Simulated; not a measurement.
# LaPd2, a composed functional: a self-consistent calculation at fixed positions

Program: an electronic-structure code (development build), plane waves with its own PAW datasets. The cell matches entry 1542010 of the Crystallography Open Database, at 1.000 times its volume per atom.

## Input

Lengths are in Å, energies in eV and positions fractional. Keys for the starting density, mixing and convergence are left out.

```yaml
crystal:
  lattice:
    - [-2.09437492, 2.09437492, 4.92938241]
    - [2.09437492, -2.09437492, 4.92938241]
    - [2.09437492, 2.09437492, -4.92938241]
  atoms:
    - { symbol: La, position: [0.0, 0.0, 0.0] }
    - { symbol: Pd, position: [0.75, 0.25, 0.5] }
    - { symbol: Pd, position: [0.25, 0.75, 0.5] }
kpoints:
  mp_grid: { grid: [5, 5, 6], shift: [0.0, 0.0, 0.5] }
magnetization:
  spin_polarized: false
scf:
  occupations: { method: fermi_dirac }
  lower_state_search: "off"
hamiltonian:
  pseudopotentials: { kind: paw }
  xc:
    exchange: { pbe: { weight: 1.0, kappa: 1.166, mu: 0.2498 } }
    correlation: lda
basis:
  ecutwfc: 420
```

## Result

- Free energy: -20461.6544 eV per cell, -6820.5515 eV per atom (its zero depends on the PAW datasets)
- Energy extrapolated to zero smearing: -20461.6097 eV per cell
- Valence electrons: 47
- k-points at the start of the run: 45
- Spin: not polarised

Electrons near each atom are the smooth valence density's integral over a sphere (radii in Å: La 1.40, Pd 1.40). The spheres may overlap, only waves up to 11 Å⁻¹ are summed, and the values aren't ionic charges.

| Atom | Electrons |
|---|---|
| La 1 | 8.15 |
| Pd 2 | 17.16 |
| Pd 3 | 17.16 |

Long-wave Fourier components of the smooth valence density, as its integral over the cell times exp(-iG·r), in electrons:

| h k l | d, Å | Re | Im |
|---|---|---|---|
| 1 1 -1 | 4.929 | -23.5 | 0.00 |
| 1 0 -1 | 3.855 | 5.67 | 0.00 |
| 0 1 0 | 3.855 | 5.67 | 0.00 |
| 0 1 -1 | 3.855 | 5.67 | 0.00 |
| 1 0 0 | 3.855 | 5.67 | 0.00 |
| 0 0 1 | 2.962 | -19.1 | 0.00 |
| 1 -1 0 | 2.962 | -19.1 | 0.00 |
| 2 1 -2 | 2.586 | 3.04 | 0.00 |
| 1 2 -2 | 2.586 | 3.04 | 0.00 |
| 2 1 -1 | 2.586 | 3.04 | 0.00 |
| 1 2 -1 | 2.586 | 3.04 | 0.00 |
| 2 0 -1 | 2.539 | 23.0 | 0.00 |
| 0 2 -1 | 2.539 | 23.0 | 0.00 |
| 1 1 0 | 2.539 | 23.0 | 0.00 |

This state isn't known to be the ground state.
